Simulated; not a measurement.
# KIn3Ga2Se8, PBE: a self-consistent calculation at fixed positions

Program: an electronic-structure code (development build), plane waves with its own PAW datasets. The cell is a known structure type with other elements put in, then strained and with its atoms displaced. It was generated, and needn't be a real material.

## Input

Lengths are in Å, energies in eV and positions fractional. Keys for the starting density, mixing and convergence are left out.

```yaml
crystal:
  lattice:
    - [3.99127, 6.804254, -0.00755]
    - [-4.042364, 6.833753, 0.00753]
    - [-0.012144, -1.0e-05, 6.232645]
  atoms:
    - { symbol: K, position: [0.028475, 0.990008, 0.536944] }
    - { symbol: In, position: [0.485554, 0.503602, 0.013643] }
    - { symbol: In, position: [0.008465, 0.52938, 0.012529] }
    - { symbol: In, position: [0.512972, 0.997305, 0.991638] }
    - { symbol: Ga, position: [0.670358, 0.673551, 0.593385] }
    - { symbol: Ga, position: [0.327935, 0.331804, 0.400218] }
    - { symbol: Se, position: [0.66842, 0.674915, 0.248709] }
    - { symbol: Se, position: [0.316916, 0.338765, 0.743214] }
    - { symbol: Se, position: [0.818905, 0.344313, 0.774515] }
    - { symbol: Se, position: [0.797777, 0.810573, 0.740942] }
    - { symbol: Se, position: [0.332164, 0.890863, 0.753193] }
    - { symbol: Se, position: [0.1815, 0.646411, 0.267152] }
    - { symbol: Se, position: [0.648552, 0.213909, 0.229593] }
    - { symbol: Se, position: [0.16771, 0.193263, 0.258664] }
kpoints:
  mp_grid: { grid: [3, 3, 3], shift: [0.5, 0.5, 0.5] }
magnetization:
  spin_polarized: false
scf:
  occupations: { method: fermi_dirac }
  lower_state_search: "off"
hamiltonian:
  pseudopotentials: { kind: paw }
  xc: pbe
basis:
  ecutwfc: 420
```

## Result

- Free energy: -69653.8490 eV per cell, -4975.2749 eV per atom (its zero depends on the PAW datasets)
- Energy extrapolated to zero smearing: -69653.8489 eV per cell
- Valence electrons: 202
- k-points at the start of the run: 14
- Spin: not polarised

Electrons near each atom are the smooth valence density's integral over a sphere (radii in Å: K 1.40, In 1.40, Ga 1.40, Se 1.40). The spheres may overlap, only waves up to 11 Å⁻¹ are summed, and the values aren't ionic charges.

| Atom | Electrons |
|---|---|
| K 1 | 8.06 |
| In 2 | 11.47 |
| In 3 | 11.45 |
| In 4 | 11.50 |
| Ga 5 | 12.79 |
| Ga 6 | 12.68 |
| Se 7 | 15.28 |
| Se 8 | 15.28 |
| Se 9 | 15.02 |
| Se 10 | 15.50 |
| Se 11 | 15.15 |
| Se 12 | 15.19 |
| Se 13 | 15.14 |
| Se 14 | 15.16 |

Long-wave Fourier components of the smooth valence density, as its integral over the cell times exp(-iG·r), in electrons:

| h k l | d, Å | Re | Im |
|---|---|---|---|
| 0 1 0 | 6.944 | -21.1 | -1.93 |
| 1 0 0 | 6.899 | -20.2 | -2.52 |
| 1 1 0 | 6.819 | -26.9 | -1.68 |
| 0 0 1 | 6.233 | 7.38 | 0.20 |
| 0 1 1 | 4.646 | -20.2 | 9.07 |
| 1 0 -1 | 4.633 | 3.84 | 4.31 |
| 0 1 -1 | 4.631 | 4.53 | -13.7 |
| 1 0 1 | 4.617 | -22.3 | 6.11 |
| 1 1 -1 | 4.601 | -19.8 | 8.55 |
| 1 1 1 | 4.600 | 12.6 | -4.54 |
| 1 -1 0 | 4.017 | 19.5 | -3.93 |
| 1 2 0 | 3.969 | 14.6 | -23.2 |
| 2 1 0 | 3.944 | 20.3 | 0.25 |
| 0 2 0 | 3.472 | -26.1 | 5.60 |

This state isn't known to be the ground state.
